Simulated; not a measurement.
# O6PtNa2H6, PBE: a self-consistent calculation at fixed positions

Program: an electronic-structure code (development build), plane waves with its own PAW datasets. The cell is strained, with displaced atoms. It was generated, and needn't be a real material.

## Input

Lengths are in Å, energies in eV and positions fractional. Keys for the starting density, mixing and convergence are left out.

```yaml
crystal:
  lattice:
    - [2.905274, 5.228966, 0.022356]
    - [-2.910409, 5.231931, 0.069567]
    - [-0.038499, 0.043279, 4.894836]
  atoms:
    - { symbol: O, position: [0.296701, 0.724049, 0.256029] }
    - { symbol: O, position: [0.977164, 0.296255, 0.254421] }
    - { symbol: O, position: [0.72752, 0.977153, 0.25078] }
    - { symbol: O, position: [0.703718, 0.271101, 0.745719] }
    - { symbol: O, position: [0.022082, 0.704685, 0.741653] }
    - { symbol: O, position: [0.270676, 0.024656, 0.742487] }
    - { symbol: Pt, position: [0.002101, 0.998339, 0.99669] }
    - { symbol: Na, position: [0.334679, 0.33292, 0.002373] }
    - { symbol: Na, position: [0.666304, 0.669114, 0.005555] }
    - { symbol: H, position: [0.345312, 0.804388, 0.400193] }
    - { symbol: H, position: [0.851414, 0.347425, 0.404611] }
    - { symbol: H, position: [0.801562, 0.848874, 0.404366] }
    - { symbol: H, position: [0.653246, 0.197837, 0.596171] }
    - { symbol: H, position: [0.149741, 0.651976, 0.597929] }
    - { symbol: H, position: [0.197005, 0.151089, 0.593672] }
kpoints:
  mp_grid: { grid: [4, 4, 4], shift: [0.5, 0.0, 0.0] }
magnetization:
  spin_polarized: false
scf:
  occupations: { method: cold, width: 0.1135 }
  lower_state_search: "off"
hamiltonian:
  pseudopotentials: { kind: paw }
  xc: pbe
basis:
  ecutwfc: 420
```

## Result

- Free energy: -18996.6093 eV per cell, -1266.4406 eV per atom (its zero depends on the PAW datasets)
- Energy extrapolated to zero smearing: -18996.6093 eV per cell
- Valence electrons: 78
- k-points at the start of the run: 32
- Spin: not polarised

Electrons near each atom are the smooth valence density's integral over a sphere (radii in Å: O 0.95, Pt 1.40, Na 1.40, H 0.66). The spheres may overlap, only waves up to 11 Å⁻¹ are summed, and the values aren't ionic charges.

| Atom | Electrons |
|---|---|
| O 1 | 5.79 |
| O 2 | 5.78 |
| O 3 | 5.79 |
| O 4 | 5.80 |
| O 5 | 5.80 |
| O 6 | 5.81 |
| Pt 7 | 17.00 |
| Na 8 | 8.33 |
| Na 9 | 8.34 |
| H 10 | 1.00 |
| H 11 | 1.03 |
| H 12 | 1.01 |
| H 13 | 1.00 |
| H 14 | 1.07 |
| H 15 | 1.07 |

Long-wave Fourier components of the smooth valence density, as its integral over the cell times exp(-iG·r), in electrons:

| h k l | d, Å | Re | Im |
|---|---|---|---|
| 1 1 0 | 5.230 | 13.6 | 0.18 |
| 0 1 0 | 5.084 | 13.6 | 0.12 |
| 1 0 0 | 5.081 | 13.5 | -0.15 |
| 0 0 1 | 4.894 | 25.3 | -0.11 |
| 1 1 1 | 3.605 | 1.99 | 0.55 |
| 0 1 1 | 3.566 | 7.20 | 0.63 |
| 1 1 -1 | 3.542 | 6.87 | -0.29 |
| 1 0 -1 | 3.534 | 1.79 | -0.37 |
| 1 0 1 | 3.515 | 6.69 | 0.63 |
| 0 1 -1 | 3.487 | 2.03 | -0.53 |
| 1 2 0 | 2.991 | 10.9 | -0.09 |
| 2 1 0 | 2.989 | 10.8 | -0.45 |
| 1 -1 0 | 2.908 | 10.9 | -0.10 |
| 2 2 0 | 2.615 | -4.97 | 0.29 |

This state isn't known to be the ground state.
